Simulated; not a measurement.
# Ti3Cd, LDA with spin-orbit coupling: a self-consistent calculation at fixed positions

Program: an electronic-structure code (development build), plane waves with its own PAW datasets. The cell is a known structure type with other elements put in, at an estimated volume. It was generated, and needn't be a real material.

## Input

Lengths are in Å, energies in eV and positions fractional. Keys for the starting density, mixing and convergence are left out.

```yaml
crystal:
  lattice:
    - [4.196649, 0.0, 0.0]
    - [0.0, 4.196649, 0.0]
    - [0.0, 0.0, 4.196649]
  atoms:
    - { symbol: Ti, position: [0.0, 0.5, 0.5] }
    - { symbol: Ti, position: [0.5, 0.0, 0.5] }
    - { symbol: Ti, position: [0.5, 0.5, 0.0] }
    - { symbol: Cd, position: [0.0, 0.0, 0.0] }
kpoints:
  mp_grid: { grid: [4, 4, 4], shift: [0.0, 0.0, 0.0] }
magnetization:
  noncollinear: true
  spin_orbit: true
scf:
  occupations: { method: fermi_dirac, width: 0.0161 }
hamiltonian:
  pseudopotentials: { kind: paw_fr }
  xc: lda
basis:
  ecutwfc: 420
```

## Result

- Free energy: -15471.3139 eV per cell, -3867.8285 eV per atom (its zero depends on the PAW datasets)
- Energy extrapolated to zero smearing: -15471.3101 eV per cell
- Valence electrons: 56
- k-points at the start of the run: 10
- Spin: spinor wavefunctions, with every site's spin moment under 0.01 μB

Electrons near each atom are the smooth valence density's integral over a sphere (radii in Å: Ti 1.40, Cd 1.40). The spheres may overlap, only waves up to 11 Å⁻¹ are summed, and the values aren't ionic charges.

| Atom | Electrons |
|---|---|
| Ti 1 | 10.81 |
| Ti 2 | 10.81 |
| Ti 3 | 10.81 |
| Cd 4 | 19.04 |

Long-wave Fourier components of the smooth valence density, as its integral over the cell times exp(-iG·r), in electrons:

| h k l | d, Å | Re | Im |
|---|---|---|---|
| 0 0 1 | 4.197 | 7.02 | 0.00 |
| 0 1 0 | 4.197 | 7.02 | 0.00 |
| 1 0 0 | 4.197 | 7.02 | 0.00 |
| 0 1 1 | 2.967 | 6.21 | 0.00 |
| 0 1 -1 | 2.967 | 6.21 | 0.00 |
| 1 0 1 | 2.967 | 6.21 | 0.00 |
| 1 0 -1 | 2.967 | 6.21 | 0.00 |
| 1 1 0 | 2.967 | 6.21 | 0.00 |
| 1 -1 0 | 2.967 | 6.21 | 0.00 |
| 1 1 1 | 2.423 | 29.2 | 0.00 |
| 1 1 -1 | 2.423 | 29.2 | 0.00 |
| 1 -1 1 | 2.423 | 29.2 | 0.00 |
| 1 -1 -1 | 2.423 | 29.2 | 0.00 |
| 0 0 2 | 2.098 | 25.0 | 0.00 |

This state isn't known to be the ground state.
